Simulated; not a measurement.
# O4K2F2S2, r2SCAN: a self-consistent calculation at fixed positions

Program: an electronic-structure code (development build), plane waves with its own PAW datasets. The cell is strained, with displaced atoms. It was generated, and needn't be a real material.

## Input

Lengths are in Å, energies in eV and positions fractional. Keys for the starting density, mixing and convergence are left out.

```yaml
crystal:
  lattice:
    - [6.976258, -0.104971, 0.062875]
    - [-0.085385, 5.690211, 0.025537]
    - [-1.381346, 0.041395, 4.442586]
  atoms:
    - { symbol: O, position: [0.69156, 0.045036, 0.35752] }
    - { symbol: O, position: [0.308594, 0.5396, 0.671047] }
    - { symbol: O, position: [0.315049, 0.966827, 0.650857] }
    - { symbol: O, position: [0.69379, 0.45399, 0.316749] }
    - { symbol: K, position: [0.285431, 0.243664, 0.153537] }
    - { symbol: K, position: [0.713491, 0.758421, 0.843352] }
    - { symbol: F, position: [0.879422, 0.256825, 0.765523] }
    - { symbol: F, position: [0.125723, 0.758084, 0.232868] }
    - { symbol: S, position: [0.823273, 0.258466, 0.40549] }
    - { symbol: S, position: [0.16557, 0.733515, 0.583073] }
kpoints:
  mp_grid: { grid: [3, 3, 4], shift: [0.0, 0.0, 0.0] }
magnetization:
  spin_polarized: false
scf:
  occupations: { method: fermi_dirac }
  lower_state_search: "off"
hamiltonian:
  pseudopotentials: { kind: paw }
  xc: r2scan
basis:
  ecutwfc: 500
```

## Result

- Free energy: -8792.1574 eV per cell, -879.2157 eV per atom (its zero depends on the PAW datasets)
- Energy extrapolated to zero smearing: -8792.1574 eV per cell
- Valence electrons: 68
- k-points at the start of the run: 19
- Spin: not polarised

Electrons near each atom are the smooth valence density's integral over a sphere (radii in Å: O 0.95, K 1.40, F 0.96, S 1.32). The spheres may overlap, only waves up to 11 Å⁻¹ are summed, and the values aren't ionic charges.

| Atom | Electrons |
|---|---|
| O 1 | 5.94 |
| O 2 | 5.91 |
| O 3 | 5.73 |
| O 4 | 6.00 |
| K 5 | 7.82 |
| K 6 | 7.81 |
| F 7 | 6.84 |
| F 8 | 6.86 |
| S 9 | 8.58 |
| S 10 | 7.77 |

Long-wave Fourier components of the smooth valence density, as its integral over the cell times exp(-iG·r), in electrons:

| h k l | d, Å | Re | Im |
|---|---|---|---|
| 1 0 0 | 6.679 | 2.21 | 0.10 |
| 0 1 0 | 5.688 | 0.20 | -0.71 |
| 0 0 1 | 4.455 | -8.98 | -0.15 |
| 1 -1 0 | 4.387 | -8.05 | -0.31 |
| 1 0 -1 | 4.325 | -0.87 | 0.05 |
| 1 1 0 | 4.276 | 6.52 | -0.09 |
| 0 1 1 | 3.523 | -6.33 | -0.06 |
| 0 1 -1 | 3.491 | 4.44 | 0.33 |
| 1 -1 -1 | 3.487 | 24.7 | -0.56 |
| 1 1 -1 | 3.401 | -19.6 | 0.67 |
| 2 0 0 | 3.339 | -26.5 | 0.17 |
| 1 0 1 | 3.294 | 1.77 | -0.18 |
| 2 0 -1 | 3.141 | 19.4 | -0.97 |
| 2 -1 0 | 2.913 | -15.6 | -0.64 |

This state isn't known to be the ground state.
